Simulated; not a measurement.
# Nb5Ni4P4, r2SCAN: a self-consistent calculation at fixed positions

Program: an electronic-structure code (development build), plane waves with its own PAW datasets. The cell matches entry 1519037 of the Crystallography Open Database, at 1.028 times its volume per atom.

## Input

Lengths are in Å, energies in eV and positions fractional. Keys for the starting density, mixing and convergence are left out.

```yaml
crystal:
  lattice:
    - [0.0, 0.0, 3.556961]
    - [5.011215, -5.011215, 1.778481]
    - [5.011215, 5.011215, -1.778481]
  atoms:
    - { symbol: Nb, position: [0.5, 0.0, 0.0] }
    - { symbol: Nb, position: [0.1303, 0.065, 0.3256] }
    - { symbol: Nb, position: [0.1953, 0.6744, 0.065] }
    - { symbol: Nb, position: [0.8697, 0.935, 0.6744] }
    - { symbol: Nb, position: [0.8047, 0.3256, 0.935] }
    - { symbol: Ni, position: [0.391, 0.6943, 0.4763] }
    - { symbol: Ni, position: [0.0853, 0.5237, 0.6943] }
    - { symbol: Ni, position: [0.609, 0.3057, 0.5237] }
    - { symbol: Ni, position: [0.9147, 0.4763, 0.3057] }
    - { symbol: P, position: [0.2409, 0.2011, 0.6829] }
    - { symbol: P, position: [0.442, 0.3171, 0.2011] }
    - { symbol: P, position: [0.7591, 0.7989, 0.3171] }
    - { symbol: P, position: [0.558, 0.6829, 0.7989] }
kpoints:
  mp_grid: { grid: [5, 3, 3], shift: [0.0, 0.5, 0.5] }
magnetization:
  spin_polarized: false
scf:
  occupations: { method: fermi_dirac }
  lower_state_search: "off"
hamiltonian:
  pseudopotentials: { kind: paw }
  xc: r2scan
basis:
  ecutwfc: 500
```

## Result

- Free energy: -49247.9782 eV per cell, -3788.3060 eV per atom (its zero depends on the PAW datasets)
- Energy extrapolated to zero smearing: -49247.8833 eV per cell
- Valence electrons: 157
- k-points at the start of the run: 23
- Spin: not polarised

Electrons near each atom are the smooth valence density's integral over a sphere (radii in Å: Nb 1.40, Ni 1.38, P 1.39). The spheres may overlap, only waves up to 11 Å⁻¹ are summed, and the values aren't ionic charges.

| Atom | Electrons |
|---|---|
| Nb 1 | 11.52 |
| Nb 2 | 11.37 |
| Nb 3 | 11.37 |
| Nb 4 | 11.37 |
| Nb 5 | 11.37 |
| Ni 6 | 18.19 |
| Ni 7 | 18.19 |
| Ni 8 | 18.19 |
| Ni 9 | 18.19 |
| P 10 | 5.26 |
| P 11 | 5.26 |
| P 12 | 5.26 |
| P 13 | 5.26 |

Long-wave Fourier components of the smooth valence density, as its integral over the cell times exp(-iG·r), in electrons:

| h k l | d, Å | Re | Im |
|---|---|---|---|
| 0 0 1 | 7.087 | -24.3 | 0.00 |
| 0 1 0 | 7.087 | -24.3 | 0.00 |
| 0 1 1 | 5.011 | 13.4 | 0.00 |
| 0 1 -1 | 5.011 | 13.4 | 0.00 |
| 0 0 2 | 3.543 | 8.26 | 0.00 |
| 0 2 0 | 3.543 | 8.26 | 0.00 |
| 1 1 -1 | 3.352 | 6.52 | 0.00 |
| 1 0 -1 | 3.352 | 6.52 | 0.00 |
| 1 1 0 | 3.352 | 6.52 | 0.00 |
| 1 0 0 | 3.352 | 6.52 | 0.00 |
| 0 1 -2 | 3.169 | 3.71 | 0.00 |
| 0 2 -1 | 3.169 | 11.6 | 0.00 |
| 0 1 2 | 3.169 | 11.6 | 0.00 |
| 0 2 1 | 3.169 | 3.71 | 0.00 |

This state isn't known to be the ground state.
